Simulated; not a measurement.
# K4Ni2P4, a composed functional: a self-consistent calculation at fixed positions

Program: an electronic-structure code (development build), plane waves with its own PAW datasets. The cell is strained, with displaced atoms. It was generated, and needn't be a real material.

## Input

Lengths are in Å, energies in eV and positions fractional. Keys for the starting density, mixing and convergence are left out.

```yaml
crystal:
  lattice:
    - [6.542147, 0.01804, -0.061447]
    - [3.251928, -7.032185, -0.046369]
    - [0.053936, -0.01294, -5.640252]
  atoms:
    - { symbol: K, position: [0.784412, 0.448384, 0.724091] }
    - { symbol: K, position: [0.219576, 0.567769, 0.26924] }
    - { symbol: K, position: [0.4279, 0.149332, 0.73473] }
    - { symbol: K, position: [0.573263, 0.833668, 0.25138] }
    - { symbol: Ni, position: [0.014397, 0.973602, 0.022993] }
    - { symbol: Ni, position: [0.997097, 0.004701, 0.506717] }
    - { symbol: P, position: [0.313144, 0.800726, 0.752782] }
    - { symbol: P, position: [0.749254, 0.185535, 0.254141] }
    - { symbol: P, position: [0.104541, 0.206008, 0.279636] }
    - { symbol: P, position: [0.905298, 0.790058, 0.736135] }
kpoints:
  mp_grid: { grid: [3, 3, 3], shift: [0.0, 0.0, 0.0] }
magnetization:
  spin_polarized: false
scf:
  occupations: { method: tetrahedron }
  lower_state_search: "off"
hamiltonian:
  pseudopotentials: { kind: paw }
  xc: { exchange: r2scan, correlation: pbe }
basis:
  ecutwfc: 500
```

## Result

- Free energy: -20900.2825 eV per cell, -2090.0282 eV per atom (its zero depends on the PAW datasets)
- Valence electrons: 92
- k-points at the start of the run: 14
- Spin: not polarised

Electrons near each atom are the smooth valence density's integral over a sphere (radii in Å: K 1.40, Ni 1.38, P 1.39). The spheres may overlap, only waves up to 11 Å⁻¹ are summed, and the values aren't ionic charges.

| Atom | Electrons |
|---|---|
| K 1 | 7.86 |
| K 2 | 7.86 |
| K 3 | 7.86 |
| K 4 | 7.86 |
| Ni 5 | 17.62 |
| Ni 6 | 17.82 |
| P 7 | 4.35 |
| P 8 | 4.63 |
| P 9 | 4.45 |
| P 10 | 4.34 |

Long-wave Fourier components of the smooth valence density, as its integral over the cell times exp(-iG·r), in electrons:

| h k l | d, Å | Re | Im |
|---|---|---|---|
| 0 1 0 | 7.041 | 33.1 | 3.71 |
| 1 0 0 | 5.945 | 27.8 | -1.13 |
| 1 1 0 | 5.920 | 26.9 | -0.72 |
| 0 0 1 | 5.639 | -4.07 | -1.66 |
| 0 1 1 | 4.412 | 4.70 | 2.39 |
| 0 1 -1 | 4.392 | -3.23 | 5.47 |
| 1 0 1 | 4.123 | -5.43 | -4.04 |
| 1 1 1 | 4.123 | 4.20 | -1.47 |
| 1 0 -1 | 4.061 | 4.09 | 0.82 |
| 1 1 -1 | 4.045 | -3.46 | 4.53 |
| 1 -1 0 | 3.824 | 20.3 | -2.12 |
| 1 2 0 | 3.804 | 21.6 | 3.20 |
| 0 2 0 | 3.521 | 24.4 | 2.11 |
| 2 1 0 | 3.271 | 43.1 | 0.84 |

This state isn't known to be the ground state.
